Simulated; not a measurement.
# Ca4Cd2As4, PBE: a self-consistent calculation at fixed positions

Program: an electronic-structure code (development build), plane waves with its own PAW datasets. The cell is disordered. It was generated, and needn't be a real material.

## Input

Lengths are in Å, energies in eV and positions fractional. Keys for the starting density, mixing and convergence are left out.

```yaml
crystal:
  lattice:
    - [6.638475, 0.027487, 0.202204]
    - [0.332379, 6.732476, 0.478293]
    - [-0.403012, -0.105975, 6.286899]
  atoms:
    - { symbol: Ca, position: [0.964114, 0.657157, 0.182659] }
    - { symbol: Ca, position: [0.360103, 0.24222, 0.790552] }
    - { symbol: Ca, position: [0.68932, 0.855075, 0.75274] }
    - { symbol: Ca, position: [0.871995, 0.383761, 0.687582] }
    - { symbol: Cd, position: [0.208404, 0.243345, 0.273072] }
    - { symbol: Cd, position: [0.482913, 0.549215, 0.414251] }
    - { symbol: As, position: [0.278056, 0.682871, 0.814681] }
    - { symbol: As, position: [0.664601, 0.189456, 0.165564] }
    - { symbol: As, position: [0.389176, 0.887312, 0.143141] }
    - { symbol: As, position: [0.077343, 0.928825, 0.531331] }
kpoints:
  mp_grid: { grid: [3, 3, 3], shift: [0.0, 0.5, 0.0] }
magnetization:
  spin_polarized: false
scf:
  occupations: { method: fermi_dirac }
  lower_state_search: "off"
hamiltonian:
  pseudopotentials: { kind: paw }
  xc: pbe
basis:
  ecutwfc: 420
```

## Result

- Free energy: -43203.5647 eV per cell, -4320.3565 eV per atom (its zero depends on the PAW datasets)
- Energy extrapolated to zero smearing: -43203.4774 eV per cell
- Valence electrons: 140
- k-points at the start of the run: 14
- Spin: not polarised

Electrons near each atom are the smooth valence density's integral over a sphere (radii in Å: Ca 1.40, Cd 1.40, As 1.40). The spheres may overlap, only waves up to 11 Å⁻¹ are summed, and the values aren't ionic charges.

| Atom | Electrons |
|---|---|
| Ca 1 | 8.38 |
| Ca 2 | 8.46 |
| Ca 3 | 8.43 |
| Ca 4 | 8.37 |
| Cd 5 | 18.74 |
| Cd 6 | 18.72 |
| As 7 | 13.94 |
| As 8 | 13.75 |
| As 9 | 13.92 |
| As 10 | 13.92 |

Long-wave Fourier components of the smooth valence density, as its integral over the cell times exp(-iG·r), in electrons:

| h k l | d, Å | Re | Im |
|---|---|---|---|
| 0 1 0 | 6.738 | 0.16 | 1.51 |
| 1 0 0 | 6.627 | -15.6 | -27.0 |
| 0 0 1 | 6.288 | -8.26 | -17.8 |
| 1 1 0 | 4.866 | 12.1 | -3.94 |
| 0 1 1 | 4.723 | -8.29 | -3.95 |
| 1 0 -1 | 4.647 | -1.37 | -5.75 |
| 1 -1 0 | 4.595 | 3.19 | -0.45 |
| 0 1 -1 | 4.481 | 26.7 | 1.89 |
| 1 0 1 | 4.481 | -13.6 | 10.6 |
| 1 1 1 | 3.869 | -23.9 | 15.4 |
| 1 1 -1 | 3.828 | -13.7 | 0.41 |
| 1 -1 -1 | 3.823 | -29.5 | 8.09 |
| 1 -1 1 | 3.606 | -39.5 | -4.71 |
| 0 2 0 | 3.369 | -18.4 | -0.22 |

This state isn't known to be the ground state.
